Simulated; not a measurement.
# FeCl2, RPBE: a self-consistent calculation at fixed positions

Program: an electronic-structure code (development build), plane waves with its own PAW datasets. The cell is a known structure type with other elements put in, then strained and with its atoms displaced. It was generated, and needn't be a real material.

## Input

Lengths are in Å, energies in eV and positions fractional. Keys for the starting density, mixing and convergence are left out.

```yaml
crystal:
  lattice:
    - [1.742806, 3.034988, 0.000316]
    - [-1.744667, 3.036063, -0.000334]
    - [0.001086, -1.7e-05, 5.835251]
  atoms:
    - { symbol: Fe, position: [0.948791, 0.029709, 0.018892] }
    - { symbol: Cl, position: [0.339358, 0.359563, 0.234293] }
    - { symbol: Cl, position: [0.573281, 0.711782, 0.786602] }
kpoints:
  mp_grid: { grid: [6, 6, 3], shift: [0.0, 0.5, 0.0] }
magnetization:
  spin_polarized: false
scf:
  occupations: { method: fermi_dirac, width: 0.0155 }
  lower_state_search: "off"
hamiltonian:
  pseudopotentials: { kind: paw }
  xc: rpbe
basis:
  ecutwfc: 420
```

## Result

- Free energy: -6652.7762 eV per cell, -2217.5921 eV per atom (its zero depends on the PAW datasets)
- Energy extrapolated to zero smearing: -6652.7762 eV per cell
- Valence electrons: 30
- k-points at the start of the run: 54
- Spin: not polarised

Electrons near each atom are the smooth valence density's integral over a sphere (radii in Å: Fe 1.40, Cl 1.28). The spheres may overlap, only waves up to 11 Å⁻¹ are summed, and the values aren't ionic charges.

| Atom | Electrons |
|---|---|
| Fe 1 | 15.60 |
| Cl 2 | 6.28 |
| Cl 3 | 6.24 |

Long-wave Fourier components of the smooth valence density, as the integral over the cell of the density times exp(-iG·r), in electrons:

| h k l | d, Å | Re | Im |
|---|---|---|---|
| 0 0 1 | 5.835 | 16.2 | -1.82 |
| 1 1 0 | 3.035 | 9.51 | 1.46 |
| 0 1 0 | 3.025 | 8.20 | -1.43 |
| 1 0 0 | 3.023 | 5.83 | 2.21 |
| 0 0 2 | 2.918 | 4.72 | -1.84 |
| 1 1 -1 | 2.693 | 4.55 | 2.03 |
| 1 1 1 | 2.693 | 16.0 | 0.09 |
| 0 1 -1 | 2.686 | 15.3 | -1.45 |
| 0 1 1 | 2.685 | 4.83 | -1.61 |
| 1 0 1 | 2.685 | 5.98 | 1.20 |
| 1 0 -1 | 2.684 | 12.6 | 5.60 |
| 1 1 -2 | 2.103 | 7.98 | 3.19 |
| 1 1 2 | 2.103 | 10.7 | -1.06 |
| 0 1 -2 | 2.100 | 11.1 | 0.24 |

This state isn't known to be the ground state. Spin polarisation was switched off, and a magnetic state may lie much lower.
